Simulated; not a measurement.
# KF3CoSe3Nd3, PBE: a self-consistent calculation at fixed positions

Program: an electronic-structure code (development build), plane waves with its own PAW datasets. The cell is a stack of two films. It was generated, and needn't be a real material.

## Input

Lengths are in Å, energies in eV and positions fractional. Keys for the starting density, mixing and convergence are left out.

```yaml
crystal:
  lattice:
    - [4.183451, 0.080774, 0.131617]
    - [-0.080774, -4.297193, -0.00504]
    - [0.435328, 0.016671, 13.279388]
  atoms:
    - { symbol: K, position: [0.874506, 0.748332, 0.215727], spin: 0.0 }
    - { symbol: F, position: [0.380016, 0.249305, 0.215977], spin: 0.0 }
    - { symbol: F, position: [0.363364, 0.750243, 0.070922], spin: 0.0 }
    - { symbol: F, position: [0.883861, 0.253628, 0.074901], spin: 0.0 }
    - { symbol: Co, position: [0.386777, 0.250297, 0.074278], spin: 3.0 }
    - { symbol: Se, position: [0.849863, 0.474986, 0.429975], spin: 0.0 }
    - { symbol: Se, position: [0.345476, 0.959489, 0.650225], spin: 0.0 }
    - { symbol: Se, position: [0.85481, 0.475826, 0.87329], spin: 0.0 }
    - { symbol: Nd, position: [0.359285, 0.984038, 0.431797], spin: 3.0 }
    - { symbol: Nd, position: [0.854525, 0.482475, 0.652295], spin: 3.0 }
    - { symbol: Nd, position: [0.350677, 0.98294, 0.875887], spin: 3.0 }
kpoints:
  mp_grid: { grid: [4, 4, 2], shift: [0.5, 0.5, 0.5] }
magnetization:
  spin_polarized: true
scf:
  occupations: { method: fermi_dirac }
hamiltonian:
  pseudopotentials: { kind: paw }
  xc: pbe
basis:
  ecutwfc: 420
```

## Result

- Free energy: -47502.2229 eV per cell, -4318.3839 eV per atom (its zero depends on the PAW datasets)
- Energy extrapolated to zero smearing: -47501.9929 eV per cell
- Valence electrons: 137
- k-points at the start of the run: 16
- Spin: collinear
- Total spin moment of the cell: about 8.6 μB

Electrons near each atom are the smooth valence density's integral over a sphere (radii in Å: K 1.40, F 0.96, Co 1.39, Se 1.40, Nd 1.40). The spheres may overlap, only waves up to 11 Å⁻¹ are summed, and the values aren't ionic charges. The spin moments are the program's own, from other spheres that don't overlap.

| Atom | Electrons | Spin moment, μB |
|---|---|---|
| K 1 | 7.85 | 0.00 |
| F 2 | 6.70 | -0.05 |
| F 3 | 6.68 | -0.05 |
| F 4 | 6.69 | -0.05 |
| Co 5 | 16.47 | -2.10 |
| Se 6 | 15.17 | -0.04 |
| Se 7 | 15.20 | -0.04 |
| Se 8 | 15.14 | -0.06 |
| Nd 9 | 11.59 | 3.49 |
| Nd 10 | 11.60 | 3.39 |
| Nd 11 | 11.55 | 3.38 |

Long-wave Fourier components of the smooth valence density, as its integral over the cell times exp(-iG·r), in electrons:

| h k l | d, Å | Re | Im |
|---|---|---|---|
| 0 0 1 | 13.259 | 7.94 | 3.10 |
| 0 0 2 | 6.630 | 12.8 | -7.88 |
| 0 0 3 | 4.420 | -3.45 | -15.9 |
| 0 1 0 | 4.295 | -4.34 | -14.0 |
| 1 0 0 | 4.175 | -7.49 | -6.58 |
| 0 1 -1 | 4.087 | 6.56 | -15.3 |
| 0 1 1 | 4.085 | -9.51 | -11.7 |
| 1 0 1 | 4.057 | -9.77 | -3.57 |
| 1 0 -1 | 3.911 | -5.92 | -11.7 |
| 1 0 2 | 3.639 | -21.2 | 11.0 |
| 0 1 -2 | 3.606 | 4.09 | 1.88 |
| 0 1 2 | 3.604 | -10.1 | -19.7 |
| 1 0 -2 | 3.435 | 12.8 | -16.6 |
| 0 0 4 | 3.315 | -36.7 | 15.0 |

This state isn't known to be the ground state. An open f shell has many self-consistent states, and a run often ends in a higher one.
